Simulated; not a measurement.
# SmCu5, PBE: a self-consistent calculation at fixed positions

Program: an electronic-structure code (development build), plane waves with its own PAW datasets. The cell is disordered. It was generated, and needn't be a real material.

## Input

Lengths are in Å, energies in eV and positions fractional. Keys for the starting density, mixing and convergence are left out.

```yaml
crystal:
  lattice:
    - [4.69636, 0.610671, 0.320415]
    - [-0.483934, 4.907963, 0.40294]
    - [-0.233979, 0.745801, 4.009509]
  atoms:
    - { symbol: Sm, position: [0.298903, 0.385368, 0.591531] }
    - { symbol: Cu, position: [0.76207, 0.104333, 0.924693] }
    - { symbol: Cu, position: [0.231573, 0.768742, 0.967285] }
    - { symbol: Cu, position: [0.009599, 0.965155, 0.442359] }
    - { symbol: Cu, position: [0.516984, 0.910114, 0.443532] }
    - { symbol: Cu, position: [0.779128, 0.607138, 0.176181] }
kpoints:
  mp_grid: { grid: [4, 4, 5], shift: [0.0, 0.5, 0.5] }
magnetization:
  spin_polarized: false
scf:
  occupations: { method: fermi_dirac }
  lower_state_search: "off"
hamiltonian:
  pseudopotentials: { kind: paw }
  xc: pbe
basis:
  ecutwfc: 420
```

## Result

- Free energy: -41365.0036 eV per cell, -6894.1673 eV per atom (its zero depends on the PAW datasets)
- Energy extrapolated to zero smearing: -41364.5831 eV per cell
- Valence electrons: 111
- k-points at the start of the run: 40
- Spin: not polarised

Electrons near each atom are the smooth valence density's integral over a sphere (radii in Å: Sm 1.40, Cu 1.40). The spheres may overlap, only waves up to 11 Å⁻¹ are summed, and the values aren't ionic charges.

| Atom | Electrons |
|---|---|
| Sm 1 | 13.84 |
| Cu 2 | 18.67 |
| Cu 3 | 18.79 |
| Cu 4 | 18.84 |
| Cu 5 | 18.86 |
| Cu 6 | 18.58 |

Long-wave Fourier components of the smooth valence density, as its integral over the cell times exp(-iG·r), in electrons:

| h k l | d, Å | Re | Im |
|---|---|---|---|
| 0 1 0 | 4.767 | 23.9 | 21.8 |
| 1 0 0 | 4.742 | 2.74 | 5.98 |
| 0 0 1 | 3.936 | -1.97 | -9.21 |
| 0 1 1 | 3.530 | 4.60 | 8.43 |
| 1 1 0 | 3.411 | 11.5 | 5.82 |
| 1 -1 0 | 3.315 | -5.18 | 5.94 |
| 1 0 1 | 3.066 | 20.1 | 8.57 |
| 1 0 -1 | 2.993 | -7.85 | 14.5 |
| 1 1 1 | 2.892 | 0.51 | 17.3 |
| 1 -1 -1 | 2.775 | -8.96 | 3.16 |
| 0 1 -1 | 2.703 | -27.3 | 1.35 |
| 0 2 0 | 2.384 | 11.6 | 1.62 |
| 2 0 0 | 2.371 | -17.3 | 3.16 |
| 1 -1 1 | 2.349 | -37.0 | -14.2 |

This state isn't known to be the ground state.
